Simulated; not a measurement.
# P2Ba3O8, a composed functional: a self-consistent calculation at fixed positions

Program: an electronic-structure code (development build), plane waves with its own PAW datasets. The cell is disordered. It was generated, and needn't be a real material.

## Input

Lengths are in Å, energies in eV and positions fractional. Keys for the starting density, mixing and convergence are left out.

```yaml
crystal:
  lattice:
    - [5.610068, 0.435072, -0.722665]
    - [-0.010293, 6.140736, -0.730564]
    - [0.826274, -1.038593, 6.307834]
  atoms:
    - { symbol: P, position: [0.565161, 0.870709, 0.312436] }
    - { symbol: P, position: [0.712739, 0.342409, 0.798133] }
    - { symbol: Ba, position: [0.937513, 0.160741, 0.363112] }
    - { symbol: Ba, position: [0.705407, 0.849529, 0.760755] }
    - { symbol: Ba, position: [0.391749, 0.437397, 0.228851] }
    - { symbol: O, position: [0.290022, 0.28997, 0.800589] }
    - { symbol: O, position: [0.396732, 0.143593, 0.527546] }
    - { symbol: O, position: [0.991129, 0.428531, 0.994243] }
    - { symbol: O, position: [0.7273, 0.615366, 0.060972] }
    - { symbol: O, position: [0.096719, 0.071209, 0.733215] }
    - { symbol: O, position: [0.413583, 0.509161, 0.718527] }
    - { symbol: O, position: [0.00283, 0.726471, 0.109723] }
    - { symbol: O, position: [0.210997, 0.845057, 0.50221] }
kpoints:
  mp_grid: { grid: [3, 3, 3], shift: [0.5, 0.5, 0.0] }
magnetization:
  spin_polarized: false
scf:
  occupations: { method: fermi_dirac, width: 0.0246 }
  lower_state_search: "off"
hamiltonian:
  pseudopotentials: { kind: paw }
  xc: { exchange: slater, correlation: pbe }
basis:
  ecutwfc: 420
```

## Result

- Free energy: -22930.4856 eV per cell, -1763.8835 eV per atom (its zero depends on the PAW datasets)
- Energy extrapolated to zero smearing: -22930.4780 eV per cell
- Valence electrons: 88
- k-points at the start of the run: 14
- Spin: not polarised

Electrons near each atom are the smooth valence density's integral over a sphere (radii in Å: P 1.39, Ba 1.40, O 0.95). The spheres may overlap, only waves up to 11 Å⁻¹ are summed, and the values aren't ionic charges.

| Atom | Electrons |
|---|---|
| P 1 | 4.46 |
| P 2 | 4.54 |
| Ba 3 | 7.42 |
| Ba 4 | 7.37 |
| Ba 5 | 7.41 |
| O 6 | 5.29 |
| O 7 | 5.42 |
| O 8 | 5.40 |
| O 9 | 5.50 |
| O 10 | 5.33 |
| O 11 | 5.39 |
| O 12 | 5.34 |
| O 13 | 5.31 |

Long-wave Fourier components of the smooth valence density, as the integral over the cell of the density times exp(-iG·r), in electrons:

| h k l | d, Å | Re | Im |
|---|---|---|---|
| 0 0 1 | 6.195 | 0.21 | 6.46 |
| 0 1 0 | 5.920 | -3.22 | -3.65 |
| 1 0 0 | 5.650 | 0.39 | -4.40 |
| 0 1 -1 | 5.029 | -25.1 | 1.35 |
| 1 1 0 | 4.285 | -3.18 | -0.14 |
| 1 0 1 | 4.206 | 11.9 | 6.96 |
| 1 0 -1 | 4.144 | 4.11 | 15.0 |
| 1 -1 0 | 3.914 | 15.0 | -1.68 |
| 1 1 -1 | 3.883 | -12.4 | 3.83 |
| 0 1 1 | 3.789 | -11.1 | 7.42 |
| 1 -1 1 | 3.642 | 1.40 | 8.24 |
| 1 1 1 | 3.249 | -8.11 | -0.39 |
| 0 1 -2 | 3.121 | -9.09 | -0.01 |
| 0 0 2 | 3.098 | -5.10 | -3.20 |

This state isn't known to be the ground state.
